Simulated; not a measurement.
# In4Cd2Sb4, r2SCAN: a self-consistent calculation at fixed positions

Program: an electronic-structure code (development build), plane waves with its own PAW datasets. The cell is a known structure type with other elements put in, at an estimated volume, with no exact symmetry. It was generated, and needn't be a real material.

## Input

Lengths are in Å, energies in eV and positions fractional. Keys for the starting density, mixing and convergence are left out.

```yaml
crystal:
  lattice:
    - [4.52993001, 0.01433515, 0.08425977]
    - [2.23793407, -8.61189644, 0.03437561]
    - [-0.130958, -0.0063908, -7.06656034]
  atoms:
    - { symbol: In, position: [0.303449, 0.392228, 0.496386] }
    - { symbol: In, position: [0.702739, 0.602931, 0.972433] }
    - { symbol: In, position: [0.487517, 0.033138, 0.765692] }
    - { symbol: In, position: [0.533829, 0.949077, 0.300606] }
    - { symbol: Cd, position: [0.164397, 0.795461, 0.624025] }
    - { symbol: Cd, position: [0.907683, 0.2006, 0.109696] }
    - { symbol: Sb, position: [0.082841, 0.861244, 0.998035] }
    - { symbol: Sb, position: [0.941695, 0.124376, 0.501329] }
    - { symbol: Sb, position: [0.297596, 0.374429, 0.996407] }
    - { symbol: Sb, position: [0.67423, 0.631205, 0.487308] }
kpoints:
  mp_grid: { grid: [4, 2, 3], shift: [0.0, 0.0, 0.5] }
magnetization:
  spin_polarized: false
scf:
  occupations: { method: fermi_dirac }
  lower_state_search: "off"
hamiltonian:
  pseudopotentials: { kind: paw }
  xc: r2scan
basis:
  ecutwfc: 500
```

## Result

- Free energy: -64979.6201 eV per cell, -6497.9620 eV per atom (its zero depends on the PAW datasets)
- Energy extrapolated to zero smearing: -64979.5675 eV per cell
- Valence electrons: 152
- k-points at the start of the run: 14
- Spin: not polarised

Electrons near each atom are the smooth valence density's integral over a sphere (radii in Å: In 1.40, Cd 1.40, Sb 1.40). The spheres may overlap, only waves up to 11 Å⁻¹ are summed, and the values aren't ionic charges.

| Atom | Electrons |
|---|---|
| In 1 | 11.30 |
| In 2 | 11.32 |
| In 3 | 11.39 |
| In 4 | 11.38 |
| Cd 5 | 18.87 |
| Cd 6 | 18.75 |
| Sb 7 | 13.14 |
| Sb 8 | 13.16 |
| Sb 9 | 13.13 |
| Sb 10 | 13.16 |

Long-wave Fourier components of the smooth valence density, as its integral over the cell times exp(-iG·r), in electrons:

| h k l | d, Å | Re | Im |
|---|---|---|---|
| 0 1 0 | 8.619 | 14.8 | 2.33 |
| 0 0 1 | 7.063 | -1.47 | 2.98 |
| 0 1 1 | 5.467 | -20.0 | -12.4 |
| 0 1 -1 | 5.459 | 14.5 | -12.8 |
| 1 0 0 | 4.386 | 8.65 | -6.03 |
| 1 1 0 | 4.372 | 14.4 | -7.25 |
| 0 2 0 | 4.309 | -8.38 | 1.21 |
| 1 0 -1 | 3.788 | -8.86 | 6.73 |
| 1 1 -1 | 3.778 | 9.62 | -1.80 |
| 0 2 1 | 3.681 | -4.78 | 10.2 |
| 0 2 -1 | 3.676 | -0.23 | 9.04 |
| 1 0 1 | 3.667 | 23.6 | 0.66 |
| 1 1 1 | 3.660 | -10.7 | 2.85 |
| 1 -1 0 | 3.567 | 9.23 | 6.15 |

This state isn't known to be the ground state.
